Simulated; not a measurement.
# YB2Ru3, a composed functional: a self-consistent calculation at fixed positions

Program: an electronic-structure code (development build), plane waves with its own PAW datasets. The cell is a known structure type with other elements put in, at an estimated volume. It was generated, and needn't be a real material.

## Input

Lengths are in Å, energies in eV and positions fractional. Keys for the starting density, mixing and convergence are left out.

```yaml
crystal:
  lattice:
    - [2.718008, 4.707723, 0.0]
    - [-2.718008, 4.707723, 0.0]
    - [0.0, 0.0, 3.00045]
  atoms:
    - { symbol: "Y", position: [0.0, 0.0, 0.0] }
    - { symbol: B, position: [0.3333, 0.3334, 0.0] }
    - { symbol: B, position: [0.6666, 0.6667, 0.0] }
    - { symbol: Ru, position: [0.5, 0.5, 0.5] }
    - { symbol: Ru, position: [0.5, 0.0, 0.5] }
    - { symbol: Ru, position: [0.0, 0.5, 0.5] }
kpoints:
  mp_grid: { grid: [4, 4, 6], shift: [0.0, 0.0, 0.0] }
magnetization:
  spin_polarized: false
scf:
  occupations: { method: cold, width: 0.0637 }
  lower_state_search: "off"
hamiltonian:
  pseudopotentials: { kind: paw }
  xc: { exchange: { rpbe: 0.36, b88: 0.64 }, correlation: lyp }
basis:
  ecutwfc: 420
```

## Result

- Free energy: -21841.2958 eV per cell, -3640.2160 eV per atom (its zero depends on the PAW datasets)
- Energy extrapolated to zero smearing: -21841.2960 eV per cell
- Valence electrons: 65
- k-points at the start of the run: 28
- Spin: not polarised

Electrons near each atom are the smooth valence density's integral over a sphere (radii in Å: Y 1.40, B 1.15, Ru 1.40). The spheres may overlap, only waves up to 11 Å⁻¹ are summed, and the values aren't ionic charges.

| Atom | Electrons |
|---|---|
| Y 1 | 9.03 |
| B 2 | 3.26 |
| B 3 | 3.26 |
| Ru 4 | 15.61 |
| Ru 5 | 15.61 |
| Ru 6 | 15.61 |

Long-wave Fourier components of the smooth valence density, as its integral over the cell times exp(-iG·r), in electrons:

| h k l | d, Å | Re | Im |
|---|---|---|---|
| 0 1 0 | 4.708 | -7.28 | 0.00 |
| 1 0 0 | 4.708 | -7.28 | 0.00 |
| 1 1 0 | 4.708 | -7.28 | 0.00 |
| 0 0 1 | 3.001 | -20.9 | 0.00 |
| 1 -1 0 | 2.718 | -1.93 | 0.00 |
| 1 2 0 | 2.718 | -1.93 | 0.00 |
| 2 1 0 | 2.718 | -1.93 | 0.00 |
| 0 1 1 | 2.530 | 11.3 | 0.00 |
| 0 1 -1 | 2.530 | 11.3 | 0.00 |
| 1 0 1 | 2.530 | 11.3 | 0.00 |
| 1 0 -1 | 2.530 | 11.3 | 0.00 |
| 1 1 1 | 2.530 | 11.3 | 0.00 |
| 1 1 -1 | 2.530 | 11.3 | 0.00 |
| 0 2 0 | 2.354 | 25.0 | 0.00 |

This state isn't known to be the ground state.
